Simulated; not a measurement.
# Ba2Bi2O6, Hartree-Fock: a self-consistent calculation at fixed positions

Program: an electronic-structure code (development build), plane waves with its own PAW datasets. The cell matches entry 2100570 of the Crystallography Open Database, at 0.992 times its volume per atom.

## Input

Lengths are in Å, energies in eV and positions fractional. Keys for the starting density, mixing and convergence are left out.

```yaml
crystal:
  lattice:
    - [3.066491, 3.057377, 4.316883]
    - [3.066491, -3.057377, 4.316883]
    - [3.100962, 3.057377, -4.316883]
  atoms:
    - { symbol: Ba, position: [0.249, 0.5034, 0.2544] }
    - { symbol: Ba, position: [0.751, 0.4966, 0.7456] }
    - { symbol: Bi, position: [0.0, 0.0, 0.0] }
    - { symbol: Bi, position: [0.5, 0.0, 0.5] }
    - { symbol: O, position: [0.2611, 0.0664, 0.8053] }
    - { symbol: O, position: [0.7389, 0.9336, 0.1947] }
    - { symbol: O, position: [0.22253, 0.0043, 0.29777] }
    - { symbol: O, position: [0.29347, 0.4797, 0.70223] }
    - { symbol: O, position: [0.77747, 0.9957, 0.70223] }
    - { symbol: O, position: [0.70653, 0.5203, 0.29777] }
kpoints:
  mp_grid: { grid: [2, 3, 2], shift: [0, 0, 0] }
magnetization:
  spin_polarized: false
scf:
  occupations: { method: gaussian, width: 0.0528 }
hamiltonian:
  pseudopotentials: { kind: paw }
  xc: hf
total_charge: 2
basis:
  ecutwfc: 420
```

## Result

The hybrid ran on the mesh above. Its free energy and density were then corrected to a 4×4×4 mesh, by adding the change that a PBE run showed between the two meshes.

- Free energy: -39661.7913 eV per cell, -3966.1791 eV per atom (its zero depends on the PAW datasets)
- Valence electrons: 84
- k-points at the start of the run: 8
- Spin: not polarised

Electrons near each atom are the smooth valence density's integral over a sphere (radii in Å: Ba 1.40, Bi 1.40, O 0.95). The spheres may overlap, only waves up to 11 Å⁻¹ are summed, and the values aren't ionic charges.

| Atom | Electrons |
|---|---|
| Ba 1 | 7.24 |
| Ba 2 | 7.24 |
| Bi 3 | 12.18 |
| Bi 4 | 12.72 |
| O 5 | 5.69 |
| O 6 | 5.69 |
| O 7 | 5.69 |
| O 8 | 5.69 |
| O 9 | 5.69 |
| O 10 | 5.69 |

Long-wave Fourier components of the smooth valence density, as its integral over the cell times exp(-iG·r), in electrons:

| h k l | d, Å | Re | Im |
|---|---|---|---|
| 0 0 1 | 5.028 | -3.21 | 0.00 |
| 1 1 0 | 5.009 | -1.82 | 0.00 |
| 0 1 -1 | 4.990 | -1.82 | 0.00 |
| 1 0 0 | 4.990 | -1.82 | 0.00 |
| 0 1 0 | 4.342 | 19.0 | 0.00 |
| 1 0 1 | 4.342 | 19.0 | 0.00 |
| 1 1 -1 | 4.317 | 17.8 | 0.00 |
| 1 1 1 | 3.084 | 10.6 | 0.00 |
| 0 1 -2 | 3.066 | 14.2 | 0.00 |
| 1 0 -1 | 3.066 | 14.2 | 0.00 |
| 1 -1 1 | 3.057 | 13.4 | 0.00 |
| 1 2 -1 | 3.057 | 14.4 | 0.00 |
| 2 1 0 | 3.057 | 14.4 | 0.00 |
| 0 1 1 | 2.626 | 6.79 | 0.00 |

This state isn't known to be the ground state.
